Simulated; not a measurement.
# CRh2B2Ce, PBE: a self-consistent calculation at fixed positions

Program: an electronic-structure code (development build), plane waves with its own PAW datasets. The cell is strained, with displaced atoms. It was generated, and needn't be a real material.

## Input

Lengths are in Å, energies in eV and positions fractional. Keys for the starting density, mixing and convergence are left out.

```yaml
crystal:
  lattice:
    - [0.009935, 3.775465, 0.004856]
    - [3.767893, 0.009935, 0.008911]
    - [1.877117, 1.88627, -4.988037]
  atoms:
    - { symbol: C, position: [0.98526, 0.993408, 0.008712] }
    - { symbol: Rh, position: [0.755401, 0.25659, 0.495005] }
    - { symbol: Rh, position: [0.243514, 0.747366, 0.503409] }
    - { symbol: B, position: [0.153133, 0.142082, 0.705005] }
    - { symbol: B, position: [0.854757, 0.859038, 0.291844] }
    - { symbol: Ce, position: [0.497105, 0.509415, 0.003687] }
kpoints:
  mp_grid: { grid: [5, 5, 4], shift: [0.5, 0.5, 0.5] }
magnetization:
  spin_polarized: false
scf:
  occupations: { method: fermi_dirac }
  lower_state_search: "off"
hamiltonian:
  pseudopotentials: { kind: paw }
  xc: pbe
basis:
  ecutwfc: 420
```

## Result

- Free energy: -19947.5869 eV per cell, -3324.5978 eV per atom (its zero depends on the PAW datasets)
- Energy extrapolated to zero smearing: -19947.5238 eV per cell
- Valence electrons: 56
- k-points at the start of the run: 50
- Spin: not polarised

Electrons near each atom are the smooth valence density's integral over a sphere (radii in Å: C 1.06, Rh 1.40, B 1.15, Ce 1.40). The spheres may overlap, only waves up to 11 Å⁻¹ are summed, and the values aren't ionic charges.

| Atom | Electrons |
|---|---|
| C 1 | 4.29 |
| Rh 2 | 16.82 |
| Rh 3 | 16.82 |
| B 4 | 3.52 |
| B 5 | 3.74 |
| Ce 6 | 9.40 |

Long-wave Fourier components of the smooth valence density, as its integral over the cell times exp(-iG·r), in electrons:

| h k l | d, Å | Re | Im |
|---|---|---|---|
| 0 0 1 | 4.995 | -18.2 | -0.53 |
| 1 0 0 | 3.535 | -0.10 | 0.12 |
| 0 1 0 | 3.531 | -1.55 | 0.48 |
| 1 0 1 | 3.529 | -1.17 | 0.09 |
| 0 1 1 | 3.520 | -0.95 | 0.45 |
| 1 1 1 | 2.674 | -11.2 | -0.04 |
| 1 -1 0 | 2.660 | -11.2 | 0.03 |
| 0 1 -1 | 2.501 | -2.00 | 0.34 |
| 1 0 -1 | 2.501 | -4.17 | 0.25 |
| 0 0 2 | 2.497 | 21.1 | -0.24 |
| 1 0 2 | 2.494 | -3.24 | 0.04 |
| 0 1 2 | 2.489 | -2.54 | 0.14 |
| 1 1 0 | 2.362 | 20.7 | 0.02 |
| 1 1 2 | 2.352 | 20.6 | -0.19 |

This state isn't known to be the ground state.
